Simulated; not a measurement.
# PbVO3, PBE0: a self-consistent calculation at fixed positions

Program: an electronic-structure code (development build), plane waves with its own PAW datasets. The cell is a known structure type with other elements put in, at an estimated volume. It was generated, and needn't be a real material.

## Input

Lengths are in Å, energies in eV and positions fractional. Keys for the starting density, mixing and convergence are left out.

```yaml
crystal:
  lattice:
    - [4.0148774, 0.0, 0.0]
    - [0.0, 4.22666192, 0.0]
    - [0.0, 0.0, 3.88941258]
  atoms:
    - { symbol: Pb, position: [0.0, 0.0, 0.0] }
    - { symbol: V, position: [0.5, 0.5, 0.5], spin: 2.0 }
    - { symbol: O, position: [0.5, 0.5, 0.0] }
    - { symbol: O, position: [0.5, 0.0, 0.5] }
    - { symbol: O, position: [0.0, 0.5, 0.5] }
kpoints:
  mp_grid: { grid: [5, 4, 5], shift: [0, 0, 0] }
magnetization:
  spin_polarized: true
scf:
  occupations: { method: gaussian, width: 0.0866 }
hamiltonian:
  pseudopotentials: { kind: paw }
  xc: pbe0
basis:
  ecutwfc: 420
```

## Result

- Free energy: -16521.4682 eV per cell, -3304.2936 eV per atom (its zero depends on the PAW datasets)
- Energy extrapolated to zero smearing: -16521.4682 eV per cell
- Valence electrons: 45
- k-points at the start of the run: 27
- Spin: collinear
- Total spin moment of the cell: about 1.0 μB

Electrons near each atom are the smooth valence density's integral over a sphere (radii in Å: Pb 1.40, V 1.40, O 0.95). The spheres may overlap, only waves up to 11 Å⁻¹ are summed, and the values aren't ionic charges. The spin moments are the program's own, from other spheres that don't overlap.

| Atom | Electrons | Spin moment, μB |
|---|---|---|
| Pb 1 | 11.69 | 0.00 |
| V 2 | 12.55 | 0.84 |
| O 3 | 5.70 | -0.05 |
| O 4 | 5.62 | 0.01 |
| O 5 | 5.67 | -0.01 |

Long-wave Fourier components of the smooth valence density, as its integral over the cell times exp(-iG·r), in electrons:

| h k l | d, Å | Re | Im |
|---|---|---|---|
| 0 1 0 | 4.227 | -5.31 | 0.00 |
| 1 0 0 | 4.015 | -5.34 | 0.00 |
| 0 0 1 | 3.889 | -5.41 | 0.00 |
| 1 1 0 | 2.911 | 10.6 | 0.00 |
| 1 -1 0 | 2.911 | 10.6 | 0.00 |
| 0 1 1 | 2.862 | 10.5 | 0.00 |
| 0 1 -1 | 2.862 | 10.5 | 0.00 |
| 1 0 1 | 2.793 | 10.2 | 0.00 |
| 1 0 -1 | 2.793 | 10.3 | 0.00 |
| 1 1 1 | 2.330 | 9.91 | 0.00 |
| 1 1 -1 | 2.330 | 9.84 | 0.00 |
| 1 -1 1 | 2.330 | 9.91 | 0.00 |
| 1 -1 -1 | 2.330 | 9.84 | 0.00 |
| 0 2 0 | 2.113 | 20.4 | 0.00 |

This state isn't known to be the ground state. A hybrid can settle in a wrong state on a partly filled d or f shell, so these values are doubtful.
